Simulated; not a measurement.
# C3NBH4, PBE: a self-consistent calculation at fixed positions

Program: an electronic-structure code (development build), plane waves with its own PAW datasets. The system is an isolated atom, molecule or cluster in a periodic box.

## Input

Lengths are in Å, energies in eV and positions fractional. Keys for the starting density, mixing and convergence are left out.

```yaml
crystal:
  lattice:
    - [13.126724, 0.0, 0.0]
    - [0.0, 11.206854, 0.0]
    - [0.0, 0.0, 14.092976]
  atoms:
    - { symbol: C, position: [0.550097757, 0.487867203, 0.476932987] }
    - { symbol: C, position: [0.479304532, 0.471249955, 0.541498312] }
    - { symbol: "N", position: [0.654299749, 0.503248294, 0.500946299], spin: 2.0 }
    - { symbol: B, position: [0.406451498, 0.4640857, 0.614352604] }
    - { symbol: C, position: [0.513122736, 0.478240609, 0.370433087] }
    - { symbol: H, position: [0.345700251, 0.452845511, 0.670276752] }
    - { symbol: H, position: [0.449369351, 0.425835637, 0.361440941] }
    - { symbol: H, position: [0.496662079, 0.574164363, 0.347738907] }
    - { symbol: H, position: [0.574821431, 0.44792359, 0.329723248] }
kpoints:
  mp_grid: { grid: [1, 1, 1], shift: [0.0, 0.0, 0.0] }
magnetization:
  spin_polarized: true
scf:
  occupations: { method: fermi_dirac, width: 0.01 }
hamiltonian:
  pseudopotentials: { kind: paw }
  xc: pbe
basis:
  ecutwfc: 420
```

## Result

- Free energy: -1350.1466 eV per cell, -150.0163 eV per atom (its zero depends on the PAW datasets)
- Energy extrapolated to zero smearing: -1350.1466 eV per cell
- Valence electrons: 24
- k-points at the start of the run: 1
- Spin: collinear
- Total spin moment of the cell: about 2.0 μB

Electrons near each atom are the smooth valence density's integral over a sphere (radii in Å: C 1.06, N 1.02, B 1.15, H 0.66). The spheres may overlap, only waves up to 11 Å⁻¹ are summed, and the values aren't ionic charges. The spin moments are the program's own, from other spheres that don't overlap.

| Atom | Electrons | Spin moment, μB |
|---|---|---|
| C 1 | 4.71 | -0.06 |
| C 2 | 4.40 | 0.12 |
| N 3 | 4.61 | 0.75 |
| B 4 | 3.26 | 0.02 |
| C 5 | 4.61 | 0.01 |
| H 6 | 0.81 | 0.00 |
| H 7 | 0.95 | 0.00 |
| H 8 | 0.81 | 0.00 |
| H 9 | 0.93 | 0.00 |

Long-wave Fourier components of the smooth valence density, as its integral over the cell times exp(-iG·r), in electrons:

| h k l | d, Å | Re | Im |
|---|---|---|---|
| 0 0 1 | 14.093 | -19.6 | -1.93 |
| 1 0 0 | 13.127 | -19.8 | 2.91 |
| 0 1 0 | 11.207 | -22.6 | -2.61 |
| 1 0 1 | 9.605 | 18.2 | -0.97 |
| 1 0 -1 | 9.605 | 13.7 | -5.85 |
| 0 1 1 | 8.771 | 18.6 | 3.74 |
| 0 1 -1 | 8.771 | 18.3 | 0.17 |
| 1 1 0 | 8.523 | 18.0 | -0.61 |
| 1 -1 0 | 8.523 | 19.2 | -5.19 |
| 1 1 1 | 7.293 | -16.7 | -1.14 |
| 1 1 -1 | 7.293 | -12.5 | 4.34 |
| 1 -1 1 | 7.293 | -17.6 | 3.35 |
| 1 -1 -1 | 7.293 | -13.4 | 6.88 |
| 0 0 2 | 7.046 | 9.99 | 1.92 |

This state isn't known to be the ground state.
